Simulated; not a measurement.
# Nd4Mg3, r2SCAN: a self-consistent calculation at fixed positions

Program: an electronic-structure code (development build), plane waves with its own PAW datasets. The cell is a crystal's, with a point defect. It was generated, and needn't be a real material.

## Input

Lengths are in Å, energies in eV and positions fractional. Keys for the starting density, mixing and convergence are left out.

```yaml
crystal:
  lattice:
    - [5.296796, 0.017169, 0.008761]
    - [0.017169, 5.424526, 0.00522]
    - [0.008761, 0.00522, 5.416937]
  atoms:
    - { symbol: Nd, position: [0.841233, 0.840042, 0.834524] }
    - { symbol: Nd, position: [0.659556, 0.156718, 0.344335] }
    - { symbol: Nd, position: [0.344639, 0.654871, 0.172688] }
    - { symbol: Nd, position: [0.161336, 0.330853, 0.649008] }
    - { symbol: Mg, position: [0.128567, 0.151823, 0.146456] }
    - { symbol: Mg, position: [0.635691, 0.359632, 0.860674] }
    - { symbol: Mg, position: [0.860447, 0.628617, 0.350953] }
kpoints:
  mp_grid: { grid: [4, 4, 4], shift: [0.5, 0.5, 0.5] }
magnetization:
  spin_polarized: false
scf:
  occupations: { method: gaussian, width: 0.0135 }
  lower_state_search: standard
hamiltonian:
  pseudopotentials: { kind: paw }
  xc: r2scan
basis:
  ecutwfc: 500
```

## Result

- Free energy: -35142.8725 eV per cell, -5020.4104 eV per atom (its zero depends on the PAW datasets)
- Energy extrapolated to zero smearing: -35142.8707 eV per cell
- Valence electrons: 86
- k-points at the start of the run: 32
- Spin: not polarised

Electrons near each atom are the smooth valence density's integral over a sphere (radii in Å: Nd 1.40, Mg 1.40). The spheres may overlap, only waves up to 11 Å⁻¹ are summed, and the values aren't ionic charges.

| Atom | Electrons |
|---|---|
| Nd 1 | 11.79 |
| Nd 2 | 11.89 |
| Nd 3 | 11.83 |
| Nd 4 | 11.84 |
| Mg 5 | 9.41 |
| Mg 6 | 9.40 |
| Mg 7 | 9.44 |

Long-wave Fourier components of the smooth valence density, as its integral over the cell times exp(-iG·r), in electrons:

| h k l | d, Å | Re | Im |
|---|---|---|---|
| 0 1 0 | 5.424 | -6.16 | -8.02 |
| 0 0 1 | 5.417 | 3.80 | -7.85 |
| 1 0 0 | 5.297 | 5.58 | 7.05 |
| 0 1 1 | 3.837 | 6.99 | 1.90 |
| 0 1 -1 | 3.829 | -1.52 | 6.15 |
| 1 1 0 | 3.802 | -1.52 | 6.86 |
| 1 0 1 | 3.793 | -7.88 | 0.39 |
| 1 0 -1 | 3.781 | 1.74 | -5.57 |
| 1 -1 0 | 3.778 | 8.37 | 0.78 |
| 1 1 1 | 3.117 | 6.38 | -7.78 |
| 1 1 -1 | 3.107 | 18.3 | -0.20 |
| 1 -1 1 | 3.100 | 8.80 | 8.71 |
| 1 -1 -1 | 3.097 | 5.84 | -9.37 |
| 0 2 0 | 2.712 | -13.5 | -6.94 |

This state isn't known to be the ground state.
